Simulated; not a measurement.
# SbO6EuBa2, r2SCAN: a self-consistent calculation at fixed positions

Program: an electronic-structure code (development build), plane waves with its own PAW datasets. The cell matches entry 1535913 of the Crystallography Open Database, at 0.991 times its volume per atom.

## Input

Lengths are in Å, energies in eV and positions fractional. Keys for the starting density, mixing and convergence are left out.

```yaml
crystal:
  lattice:
    - [0.0, 4.231738, 4.231738]
    - [4.231738, 0.0, 4.231738]
    - [4.231738, 4.231738, 0.0]
  atoms:
    - { symbol: Sb, position: [0.0, 0.0, 0.0] }
    - { symbol: O, position: [0.765, 0.235, 0.235] }
    - { symbol: O, position: [0.235, 0.765, 0.235] }
    - { symbol: O, position: [0.235, 0.765, 0.765] }
    - { symbol: O, position: [0.765, 0.235, 0.765] }
    - { symbol: O, position: [0.235, 0.235, 0.765] }
    - { symbol: O, position: [0.765, 0.765, 0.235] }
    - { symbol: Eu, position: [0.5, 0.5, 0.5] }
    - { symbol: Ba, position: [0.25, 0.25, 0.25] }
    - { symbol: Ba, position: [0.75, 0.75, 0.75] }
kpoints:
  mp_grid: { grid: [4, 4, 4], shift: [0.0, 0.0, 0.0] }
magnetization:
  spin_polarized: false
scf:
  occupations: { method: fermi_dirac, width: 0.0247 }
  lower_state_search: standard
hamiltonian:
  pseudopotentials: { kind: paw }
  xc: r2scan
basis:
  ecutwfc: 500
```

## Result

- Free energy: -30625.4611 eV per cell, -3062.5461 eV per atom (its zero depends on the PAW datasets)
- Energy extrapolated to zero smearing: -30625.4611 eV per cell
- Valence electrons: 88
- k-points at the start of the run: 8
- Spin: not polarised

Electrons near each atom are the smooth valence density's integral over a sphere (radii in Å: Sb 1.40, O 0.95, Eu 1.40, Ba 1.40). The spheres may overlap, only waves up to 11 Å⁻¹ are summed, and the values aren't ionic charges.

| Atom | Electrons |
|---|---|
| Sb 1 | 13.95 |
| O 2 | 5.76 |
| O 3 | 5.76 |
| O 4 | 5.76 |
| O 5 | 5.76 |
| O 6 | 5.76 |
| O 7 | 5.76 |
| Eu 8 | 14.99 |
| Ba 9 | 7.35 |
| Ba 10 | 7.35 |

Long-wave Fourier components of the smooth valence density, as its integral over the cell times exp(-iG·r), in electrons:

| h k l | d, Å | Re | Im |
|---|---|---|---|
| 0 0 1 | 4.886 | 1.59 | 0.00 |
| 0 1 0 | 4.886 | 1.59 | 0.00 |
| 1 0 0 | 4.886 | 1.59 | 0.00 |
| 1 1 1 | 4.886 | 1.59 | 0.00 |
| 0 1 1 | 4.232 | 22.9 | 0.00 |
| 1 0 1 | 4.232 | 22.9 | 0.00 |
| 1 1 0 | 4.232 | 22.9 | 0.00 |
| 0 1 -1 | 2.992 | 16.2 | 0.00 |
| 1 0 -1 | 2.992 | 16.2 | 0.00 |
| 1 1 2 | 2.992 | 16.2 | 0.00 |
| 1 2 1 | 2.992 | 16.2 | 0.00 |
| 1 -1 0 | 2.992 | 16.2 | 0.00 |
| 2 1 1 | 2.992 | 16.2 | 0.00 |
| 0 1 2 | 2.552 | -1.30 | 0.00 |

This state isn't known to be the ground state.
